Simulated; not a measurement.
# NbO6Ba2Ho, PBE: a self-consistent calculation at fixed positions

Program: an electronic-structure code (development build), plane waves with its own PAW datasets. The cell is a crystal's, with a point defect. It was generated, and needn't be a real material.

## Input

Lengths are in Å, energies in eV and positions fractional. Keys for the starting density, mixing and convergence are left out.

```yaml
crystal:
  lattice:
    - [0.000556, 5.80981, 0.002019]
    - [5.810284, 0.000556, 0.002295]
    - [2.903793, 2.903752, -4.117508]
  atoms:
    - { symbol: Nb, position: [0.495314, 0.499178, 0.013799] }
    - { symbol: O, position: [0.295508, 0.227082, 0.983518] }
    - { symbol: O, position: [0.244295, 0.682418, 0.015881] }
    - { symbol: O, position: [0.698347, 0.758192, 0.003978] }
    - { symbol: O, position: [0.745597, 0.2882, 0.997311] }
    - { symbol: Ba, position: [0.731413, 0.227471, 0.527791] }
    - { symbol: Ba, position: [0.26954, 0.757438, 0.482444] }
    - { symbol: O, position: [0.25309, 0.278387, 0.472202] }
    - { symbol: O, position: [0.720889, 0.722226, 0.546081] }
    - { symbol: Ho, position: [0.9862, 0.0046, 0.005034] }
kpoints:
  mp_grid: { grid: [4, 4, 5], shift: [0.5, 0.5, 0.0] }
magnetization:
  spin_polarized: false
scf:
  occupations: { method: fermi_dirac }
  lower_state_search: "off"
hamiltonian:
  pseudopotentials: { kind: paw }
  xc: pbe
basis:
  ecutwfc: 420
```

## Result

- Free energy: -31186.2084 eV per cell, -3118.6208 eV per atom (its zero depends on the PAW datasets)
- Energy extrapolated to zero smearing: -31185.8264 eV per cell
- Valence electrons: 90
- k-points at the start of the run: 40
- Spin: not polarised

Electrons near each atom are the smooth valence density's integral over a sphere (radii in Å: Nb 1.40, O 0.95, Ba 1.40, Ho 1.40). The spheres may overlap, only waves up to 11 Å⁻¹ are summed, and the values aren't ionic charges.

| Atom | Electrons |
|---|---|
| Nb 1 | 12.95 |
| O 2 | 5.74 |
| O 3 | 5.82 |
| O 4 | 5.82 |
| O 5 | 5.80 |
| Ba 6 | 7.43 |
| Ba 7 | 7.42 |
| O 8 | 5.79 |
| O 9 | 5.76 |
| Ho 10 | 19.32 |

Long-wave Fourier components of the smooth valence density, as its integral over the cell times exp(-iG·r), in electrons:

| h k l | d, Å | Re | Im |
|---|---|---|---|
| 0 1 0 | 4.750 | 4.30 | -0.79 |
| 1 0 0 | 4.750 | 1.65 | 1.04 |
| 0 1 1 | 4.747 | 6.37 | -0.27 |
| 1 0 1 | 4.747 | 2.62 | 1.25 |
| 0 0 1 | 4.120 | 24.9 | -0.35 |
| 1 1 1 | 4.109 | 24.3 | -0.20 |
| 1 -1 0 | 4.108 | 24.1 | 3.85 |
| 1 1 0 | 2.911 | 17.1 | 1.05 |
| 1 -1 1 | 2.909 | 17.8 | 0.91 |
| 1 -1 -1 | 2.909 | 16.6 | 0.94 |
| 1 1 2 | 2.908 | 17.2 | -1.72 |
| 0 2 1 | 2.905 | 19.2 | -4.03 |
| 2 0 1 | 2.905 | 18.4 | 1.61 |
| 0 1 -1 | 2.484 | 5.82 | -0.74 |

This state isn't known to be the ground state.
